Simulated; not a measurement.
# Ni6Nb2, r2SCAN +U: a self-consistent calculation at fixed positions

Program: an electronic-structure code (development build), plane waves with its own PAW datasets. The cell is strained, with displaced atoms. It was generated, and needn't be a real material.

## Input

Lengths are in Å, energies in eV and positions fractional. Keys for the starting density, mixing and convergence are left out.

```yaml
crystal:
  lattice:
    - [5.112554, -0.00621, 0.023423]
    - [-0.005171, 4.189734, -0.039659]
    - [0.020901, -0.042499, 4.530427]
  atoms:
    - { symbol: Ni, position: [0.257358, 0.000316, 0.831324] }
    - { symbol: Ni, position: [0.748956, 0.996738, 0.826145] }
    - { symbol: Ni, position: [0.744134, 0.508835, 0.170253] }
    - { symbol: Ni, position: [0.258273, 0.492894, 0.154701] }
    - { symbol: Nb, position: [0.006299, 0.01556, 0.328394] }
    - { symbol: Nb, position: [0.512362, 0.511415, 0.678105] }
    - { symbol: Ni, position: [0.003773, 0.495959, 0.659095] }
    - { symbol: Ni, position: [0.507814, 0.000428, 0.330763] }
kpoints:
  mp_grid: { grid: [4, 4, 4], shift: [0.0, 0.5, 0.0] }
magnetization:
  spin_polarized: false
scf:
  occupations: { method: fermi_dirac }
  lower_state_search: "off"
hamiltonian:
  pseudopotentials: { kind: paw }
  xc: r2scan
  hubbard:
    projectors: all-electron-ortho-atomic
    sites:
      - { species: Nb, l: d, u_eff: 1.94 }
      - { species: Ni, l: d, u_eff: 3.97 }
basis:
  ecutwfc: 500
```

## Result

- Free energy: -44184.5079 eV per cell, -5523.0635 eV per atom (its zero depends on the PAW datasets)
- Energy extrapolated to zero smearing: -44184.4289 eV per cell
- Valence electrons: 134
- k-points at the start of the run: 32
- Spin: not polarised

Electrons near each atom are the smooth valence density's integral over a sphere (radii in Å: Ni 1.38, Nb 1.40). The spheres may overlap, only waves up to 11 Å⁻¹ are summed, and the values aren't ionic charges.

| Atom | Electrons |
|---|---|
| Ni 1 | 18.13 |
| Ni 2 | 18.14 |
| Ni 3 | 18.13 |
| Ni 4 | 18.11 |
| Nb 5 | 11.50 |
| Nb 6 | 11.55 |
| Ni 7 | 18.10 |
| Ni 8 | 18.11 |

Eigenvalues of the Hubbard occupation matrices (for one spin):

- Ni 1 3d: 0.86 0.89 0.90 0.91 0.92
- Ni 2 3d: 0.86 0.89 0.89 0.91 0.92
- Ni 3 3d: 0.86 0.89 0.89 0.92 0.92
- Ni 4 3d: 0.86 0.89 0.89 0.91 0.92
- Nb 5 4d: 0.38 0.41 0.43 0.46 0.47
- Nb 6 4d: 0.38 0.41 0.42 0.46 0.48
- Ni 7 3d: 0.88 0.89 0.90 0.91 0.91
- Ni 8 3d: 0.87 0.89 0.90 0.91 0.92

Long-wave Fourier components of the smooth valence density, as the integral over the cell of the density times exp(-iG·r), in electrons:

| h k l | d, Å | Re | Im |
|---|---|---|---|
| 1 0 0 | 5.112 | -2.27 | 0.83 |
| 0 0 1 | 4.530 | 6.67 | 0.56 |
| 0 1 0 | 4.189 | 0.02 | -0.21 |
| 1 0 1 | 3.406 | -1.52 | 9.77 |
| 1 0 -1 | 3.375 | -2.75 | -13.6 |
| 1 -1 0 | 3.244 | -11.6 | 1.75 |
| 1 1 0 | 3.237 | -15.2 | -1.37 |
| 0 1 -1 | 3.105 | 0.06 | -11.6 |
| 0 1 1 | 3.047 | -1.62 | 12.5 |
| 1 -1 1 | 2.663 | 8.48 | -1.95 |
| 1 1 -1 | 2.644 | 7.66 | 1.36 |
| 1 1 1 | 2.623 | 7.30 | 0.94 |
| 1 -1 -1 | 2.612 | 9.56 | 1.76 |
| 2 0 0 | 2.556 | -14.1 | -1.75 |

This state isn't known to be the ground state. Spin polarisation was switched off, and a magnetic state may lie much lower.
